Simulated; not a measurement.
# Sr2Au2Bi2, PBE: a self-consistent calculation at fixed positions

Program: an electronic-structure code (development build), plane waves with its own PAW datasets. The cell matches entry 1510602 of the Crystallography Open Database, at 0.990 times its volume per atom.

## Input

Lengths are in Å, energies in eV and positions fractional. Keys for the starting density, mixing and convergence are left out.

```yaml
crystal:
  lattice:
    - [2.389796, 4.139247, 0.0]
    - [-2.389796, 4.139247, 0.0]
    - [0.0, 0.0, 8.649119]
  atoms:
    - { symbol: Sr, position: [0.3333, 0.3334, 0.25] }
    - { symbol: Sr, position: [0.6666, 0.6667, 0.75] }
    - { symbol: Au, position: [0.0, 0.0, 0.0] }
    - { symbol: Au, position: [0.0, 0.0, 0.5] }
    - { symbol: Bi, position: [0.3333, 0.3334, 0.75] }
    - { symbol: Bi, position: [0.6666, 0.6667, 0.25] }
kpoints:
  mp_grid: { grid: [4, 4, 2], shift: [0.0, 0.0, 0.5] }
magnetization:
  spin_polarized: false
scf:
  occupations: { method: fermi_dirac }
  lower_state_search: "off"
hamiltonian:
  pseudopotentials: { kind: paw }
  xc: pbe
basis:
  ecutwfc: 420
```

## Result

- Free energy: -58178.2329 eV per cell, -9696.3721 eV per atom (its zero depends on the PAW datasets)
- Energy extrapolated to zero smearing: -58178.1693 eV per cell
- Valence electrons: 88
- k-points at the start of the run: 7
- Spin: not polarised

Electrons near each atom are the smooth valence density's integral over a sphere (radii in Å: Sr 1.40, Au 1.40, Bi 1.40). The spheres may overlap, only waves up to 11 Å⁻¹ are summed, and the values aren't ionic charges.

| Atom | Electrons |
|---|---|
| Sr 1 | 8.31 |
| Sr 2 | 8.31 |
| Au 3 | 17.67 |
| Au 4 | 17.67 |
| Bi 5 | 13.05 |
| Bi 6 | 13.05 |

Long-wave Fourier components of the smooth valence density, as its integral over the cell times exp(-iG·r), in electrons:

| h k l | d, Å | Re | Im |
|---|---|---|---|
| 0 0 2 | 4.325 | -4.88 | 0.00 |
| 0 1 0 | 4.139 | 12.6 | 0.01 |
| 1 0 0 | 4.139 | 12.6 | -0.01 |
| 1 1 0 | 4.139 | 12.6 | 0.00 |
| 0 1 1 | 3.734 | 6.79 | 0.00 |
| 0 1 -1 | 3.734 | -6.79 | 0.00 |
| 1 0 1 | 3.734 | 6.79 | 0.00 |
| 1 0 -1 | 3.734 | -6.79 | 0.00 |
| 1 1 1 | 3.734 | -6.79 | 0.00 |
| 1 1 -1 | 3.734 | 6.79 | 0.00 |
| 0 1 2 | 2.990 | 35.9 | 0.00 |
| 0 1 -2 | 2.990 | 35.9 | 0.00 |
| 1 0 2 | 2.990 | 35.9 | 0.00 |
| 1 0 -2 | 2.990 | 35.9 | 0.00 |

This state isn't known to be the ground state.
